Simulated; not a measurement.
# Zn4Ga6Ca4Cu2, PBE: a self-consistent calculation at fixed positions

Program: an electronic-structure code (development build), plane waves with its own PAW datasets. The cell is disordered. It was generated, and needn't be a real material.

## Input

Lengths are in Å, energies in eV and positions fractional. Keys for the starting density, mixing and convergence are left out.

```yaml
crystal:
  lattice:
    - [7.187373, -0.051972, -0.425563]
    - [-0.061863, 5.999566, 0.151624]
    - [0.959505, -0.601958, 7.819095]
  atoms:
    - { symbol: Zn, position: [0.646907, 0.409749, 0.547374] }
    - { symbol: Zn, position: [0.508146, 0.644505, 0.90456] }
    - { symbol: Zn, position: [0.907321, 0.642244, 0.396694] }
    - { symbol: Zn, position: [0.389738, 0.056184, 0.025723] }
    - { symbol: Ga, position: [0.215247, 0.386199, 0.917353] }
    - { symbol: Ga, position: [0.731301, 0.07281, 0.900945] }
    - { symbol: Ca, position: [0.655548, 0.960863, 0.276487] }
    - { symbol: Ca, position: [0.923895, 0.621922, 0.761316] }
    - { symbol: Ca, position: [0.446177, 0.979476, 0.656539] }
    - { symbol: Ca, position: [0.273544, 0.67133, 0.223261] }
    - { symbol: Ga, position: [0.616823, 0.430713, 0.216273] }
    - { symbol: Ga, position: [0.290172, 0.166005, 0.352782] }
    - { symbol: Ga, position: [0.956084, 0.302097, 0.188964] }
    - { symbol: Ga, position: [0.996232, 0.907206, 0.057354] }
    - { symbol: Cu, position: [0.06341, 0.163632, 0.64274] }
    - { symbol: Cu, position: [0.291677, 0.519092, 0.576659] }
kpoints:
  mp_grid: { grid: [3, 3, 3], shift: [0.0, 0.0, 0.0] }
magnetization:
  spin_polarized: false
scf:
  occupations: { method: fermi_dirac }
  lower_state_search: "off"
hamiltonian:
  pseudopotentials: { kind: paw }
  xc: pbe
basis:
  ecutwfc: 420
```

## Result

- Free energy: -56491.7035 eV per cell, -3530.7315 eV per atom (its zero depends on the PAW datasets)
- Energy extrapolated to zero smearing: -56491.5706 eV per cell
- Valence electrons: 204
- k-points at the start of the run: 14
- Spin: not polarised

Electrons near each atom are the smooth valence density's integral over a sphere (radii in Å: Zn 1.40, Ga 1.40, Ca 1.40, Cu 1.40). The spheres may overlap, only waves up to 11 Å⁻¹ are summed, and the values aren't ionic charges.

| Atom | Electrons |
|---|---|
| Zn 1 | 11.16 |
| Zn 2 | 11.16 |
| Zn 3 | 11.23 |
| Zn 4 | 11.34 |
| Ga 5 | 11.98 |
| Ga 6 | 11.96 |
| Ca 7 | 8.57 |
| Ca 8 | 8.49 |
| Ca 9 | 8.50 |
| Ca 10 | 8.58 |
| Ga 11 | 12.01 |
| Ga 12 | 11.94 |
| Ga 13 | 12.04 |
| Ga 14 | 12.02 |
| Cu 15 | 18.20 |
| Cu 16 | 18.32 |

Long-wave Fourier components of the smooth valence density, as its integral over the cell times exp(-iG·r), in electrons:

| h k l | d, Å | Re | Im |
|---|---|---|---|
| 0 0 1 | 7.875 | 0.61 | -1.74 |
| 1 0 0 | 7.185 | 1.05 | -16.1 |
| 0 1 0 | 5.993 | -11.5 | -21.8 |
| 1 0 1 | 5.481 | 7.78 | 10.4 |
| 1 0 -1 | 5.150 | -13.2 | 6.92 |
| 0 1 -1 | 4.891 | 22.7 | 6.92 |
| 0 1 1 | 4.655 | 24.1 | 5.69 |
| 1 -1 0 | 4.638 | 13.5 | 12.3 |
| 1 1 0 | 4.567 | -4.18 | -0.88 |
| 1 -1 1 | 4.144 | -28.8 | 18.2 |
| 1 1 1 | 3.951 | 1.88 | 3.49 |
| 1 1 -1 | 3.950 | 5.51 | 7.38 |
| 0 0 2 | 3.937 | 3.10 | -14.2 |
| 1 -1 -1 | 3.864 | 19.3 | 1.68 |

This state isn't known to be the ground state.
